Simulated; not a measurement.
# Ge2Fe4O7, r2SCAN: a self-consistent calculation at fixed positions

Program: an electronic-structure code (development build), plane waves with its own PAW datasets. The cell is a crystal's, with a point defect. It was generated, and needn't be a real material.

## Input

Lengths are in Å, energies in eV and positions fractional. Keys for the starting density, mixing and convergence are left out.

```yaml
crystal:
  lattice:
    - [0.060072, 4.305894, 4.381632]
    - [4.404501, 0.118076, 4.323627]
    - [4.462015, 4.305404, 0.060562]
  atoms:
    - { symbol: Ge, position: [0.126918, 0.107785, 0.129363] }
    - { symbol: Ge, position: [0.88463, 0.864933, 0.870511] }
    - { symbol: Fe, position: [0.479233, 0.511478, 0.495597] }
    - { symbol: Fe, position: [0.019585, 0.476016, 0.498542] }
    - { symbol: Fe, position: [0.5179, 0.509947, 0.985606] }
    - { symbol: Fe, position: [0.506179, 0.99492, 0.497045] }
    - { symbol: O, position: [0.255244, 0.241598, 0.249469] }
    - { symbol: O, position: [0.227682, 0.245376, 0.767108] }
    - { symbol: O, position: [0.77198, 0.254058, 0.74667] }
    - { symbol: O, position: [0.768269, 0.230061, 0.244195] }
    - { symbol: O, position: [0.761008, 0.76174, 0.755904] }
    - { symbol: O, position: [0.267116, 0.778215, 0.229475] }
    - { symbol: O, position: [0.762083, 0.761664, 0.237853] }
kpoints:
  mp_grid: { grid: [4, 4, 4], shift: [0.5, 0.0, 0.5] }
magnetization:
  spin_polarized: false
scf:
  occupations: { method: fermi_dirac, width: 0.0196 }
  lower_state_search: "off"
hamiltonian:
  pseudopotentials: { kind: paw }
  xc: r2scan
basis:
  ecutwfc: 500
```

## Result

- Free energy: -30518.9704 eV per cell, -2347.6131 eV per atom (its zero depends on the PAW datasets)
- Energy extrapolated to zero smearing: -30518.9704 eV per cell
- Valence electrons: 134
- k-points at the start of the run: 32
- Spin: not polarised

Electrons near each atom are the smooth valence density's integral over a sphere (radii in Å: Ge 1.40, Fe 1.40, O 0.95). The spheres may overlap, only waves up to 11 Å⁻¹ are summed, and the values aren't ionic charges.

| Atom | Electrons |
|---|---|
| Ge 1 | 14.77 |
| Ge 2 | 13.81 |
| Fe 3 | 15.16 |
| Fe 4 | 15.44 |
| Fe 5 | 15.20 |
| Fe 6 | 15.30 |
| O 7 | 5.64 |
| O 8 | 5.71 |
| O 9 | 5.65 |
| O 10 | 5.71 |
| O 11 | 5.74 |
| O 12 | 5.87 |
| O 13 | 5.66 |

Long-wave Fourier components of the smooth valence density, as its integral over the cell times exp(-iG·r), in electrons:

| h k l | d, Å | Re | Im |
|---|---|---|---|
| 1 1 1 | 5.084 | 11.3 | -7.71 |
| 1 0 0 | 4.991 | -8.41 | 3.39 |
| 0 0 1 | 4.988 | -9.64 | -4.79 |
| 0 1 0 | 4.900 | -7.83 | -3.71 |
| 0 1 1 | 4.402 | 5.00 | -0.72 |
| 1 1 0 | 4.321 | -4.46 | -3.46 |
| 1 0 1 | 4.244 | -5.22 | 4.64 |
| 1 1 2 | 3.098 | -14.8 | -1.26 |
| 1 2 1 | 3.084 | -14.5 | -6.06 |
| 1 0 -1 | 3.084 | 23.9 | 1.74 |
| 2 1 1 | 3.071 | -23.4 | 4.64 |
| 1 -1 0 | 3.015 | 23.6 | 4.62 |
| 0 1 -1 | 2.987 | 14.6 | 5.77 |
| 1 2 2 | 2.668 | -33.4 | 3.61 |

This state isn't known to be the ground state.
